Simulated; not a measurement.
# Cu3SbSi4, a composed functional: a self-consistent calculation at fixed positions

Program: an electronic-structure code (development build), plane waves with its own PAW datasets. The cell is a known structure type with other elements put in, at an estimated volume. It was generated, and needn't be a real material.

## Input

Lengths are in Å, energies in eV and positions fractional. Keys for the starting density, mixing and convergence are left out.

```yaml
crystal:
  lattice:
    - [0.0, 5.122407, 0.0]
    - [5.122407, 0.0, 0.0]
    - [2.561204, 2.561204, -5.103495]
  atoms:
    - { symbol: Cu, position: [0.5, 0.5, 0.0] }
    - { symbol: Sb, position: [0.0, 0.0, 0.0] }
    - { symbol: Si, position: [0.61081, 0.61081, 0.26258] }
    - { symbol: Si, position: [0.38919, 0.87339, 0.73742] }
    - { symbol: Si, position: [0.12661, 0.12661, 0.26258] }
    - { symbol: Si, position: [0.87339, 0.38919, 0.73742] }
    - { symbol: Cu, position: [0.75, 0.25, 0.5] }
    - { symbol: Cu, position: [0.25, 0.75, 0.5] }
kpoints:
  mp_grid: { grid: [2, 2, 2], shift: [0, 0, 0] }
magnetization:
  spin_polarized: false
scf:
  occupations: { method: fermi_dirac, width: 0.0319 }
hamiltonian:
  pseudopotentials: { kind: paw }
  xc: { preset: r2scan0, exx: 0.381 }
basis:
  ecutwfc: 500
```

## Result

The hybrid ran on the mesh above. Its free energy and density were then corrected to a 4×4×4 mesh, by adding the change that an r2SCAN run showed between the two meshes.

- Free energy: -28929.7958 eV per cell, -3616.2245 eV per atom (its zero depends on the PAW datasets)
- Valence electrons: 88
- k-points at the start of the run: 4
- Spin: not polarised

Electrons near each atom are the smooth valence density's integral over a sphere (radii in Å: Cu 1.40, Sb 1.40, Si 1.40). The spheres may overlap, only waves up to 11 Å⁻¹ are summed, and the values aren't ionic charges.

| Atom | Electrons |
|---|---|
| Cu 1 | 19.11 |
| Sb 2 | 13.79 |
| Si 3 | 3.80 |
| Si 4 | 3.80 |
| Si 5 | 3.80 |
| Si 6 | 3.80 |
| Cu 7 | 19.22 |
| Cu 8 | 19.22 |

Long-wave Fourier components of the smooth valence density, as its integral over the cell times exp(-iG·r), in electrons:

| h k l | d, Å | Re | Im |
|---|---|---|---|
| 0 0 1 | 5.104 | -5.91 | 0.00 |
| 0 1 0 | 4.578 | -5.54 | 0.00 |
| 1 0 0 | 4.578 | -5.54 | 0.00 |
| 0 1 1 | 4.578 | -5.54 | 0.00 |
| 1 0 1 | 4.578 | -5.54 | 0.00 |
| 1 -1 0 | 3.622 | -5.59 | 0.00 |
| 1 1 1 | 3.622 | -5.59 | 0.00 |
| 1 1 0 | 2.954 | 52.3 | -3.87 |
| 1 -1 1 | 2.954 | 52.3 | -3.87 |
| 1 -1 -1 | 2.954 | 52.3 | 3.87 |
| 1 1 2 | 2.954 | 52.3 | 3.87 |
| 0 1 -1 | 2.834 | -5.58 | 0.00 |
| 1 0 -1 | 2.834 | -5.58 | 0.00 |
| 0 1 2 | 2.834 | -5.58 | 0.00 |

This state isn't known to be the ground state.
